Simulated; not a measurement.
# Pt3In2Sr4, r2SCAN: a self-consistent calculation at fixed positions

Program: an electronic-structure code (development build), plane waves with its own PAW datasets. The cell is a crystal's, with a point defect. It was generated, and needn't be a real material.

## Input

Lengths are in Å, energies in eV and positions fractional. Keys for the starting density, mixing and convergence are left out.

```yaml
crystal:
  lattice:
    - [5.155403, 3.002954, 0.001579]
    - [5.156287, -3.004468, -0.000976]
    - [1.899334, -0.003727, -8.126478]
  atoms:
    - { symbol: Pt, position: [0.296158, 0.964342, 0.009978] }
    - { symbol: Pt, position: [0.701881, 0.017655, 0.017426] }
    - { symbol: Pt, position: [0.004721, 0.298348, 0.499218] }
    - { symbol: In, position: [0.101687, 0.921539, 0.750585] }
    - { symbol: In, position: [0.895516, 0.118863, 0.235483] }
    - { symbol: Sr, position: [0.510228, 0.226987, 0.646028] }
    - { symbol: Sr, position: [0.789053, 0.511087, 0.839218] }
    - { symbol: Sr, position: [0.554695, 0.775237, 0.352473] }
    - { symbol: Sr, position: [0.207233, 0.500642, 0.14361] }
kpoints:
  mp_grid: { grid: [4, 4, 3], shift: [0.0, 0.0, 0.5] }
magnetization:
  spin_polarized: false
scf:
  occupations: { method: cold, width: 0.0189 }
  lower_state_search: "off"
hamiltonian:
  pseudopotentials: { kind: paw }
  xc: r2scan
basis:
  ecutwfc: 500
```

## Result

- Free energy: -63060.9325 eV per cell, -7006.7703 eV per atom (its zero depends on the PAW datasets)
- Energy extrapolated to zero smearing: -63060.9324 eV per cell
- Valence electrons: 120
- k-points at the start of the run: 26
- Spin: not polarised

Electrons near each atom are the smooth valence density's integral over a sphere (radii in Å: Pt 1.40, In 1.40, Sr 1.40). The spheres may overlap, only waves up to 11 Å⁻¹ are summed, and the values aren't ionic charges.

| Atom | Electrons |
|---|---|
| Pt 1 | 17.06 |
| Pt 2 | 17.06 |
| Pt 3 | 17.00 |
| In 4 | 11.58 |
| In 5 | 11.60 |
| Sr 6 | 8.03 |
| Sr 7 | 8.06 |
| Sr 8 | 8.06 |
| Sr 9 | 8.08 |

Long-wave Fourier components of the smooth valence density, as its integral over the cell times exp(-iG·r), in electrons:

| h k l | d, Å | Re | Im |
|---|---|---|---|
| 0 0 1 | 8.127 | 17.3 | -2.43 |
| 0 1 0 | 5.155 | 30.0 | -14.4 |
| 1 0 0 | 5.155 | 12.9 | 2.59 |
| 1 1 0 | 5.021 | 3.90 | -16.0 |
| 1 1 1 | 4.786 | 3.83 | 15.9 |
| 0 1 1 | 4.605 | 23.1 | 13.8 |
| 1 0 1 | 4.601 | -8.85 | -0.78 |
| 1 0 -1 | 4.141 | -15.7 | -1.77 |
| 0 1 -1 | 4.139 | 25.0 | 15.8 |
| 0 0 2 | 4.063 | 14.2 | -6.71 |
| 1 1 -1 | 3.893 | 0.43 | 10.4 |
| 1 1 2 | 3.582 | -1.38 | -12.5 |
| 0 1 2 | 3.391 | -1.85 | -13.5 |
| 1 0 2 | 3.388 | -15.1 | -1.96 |

This state isn't known to be the ground state.
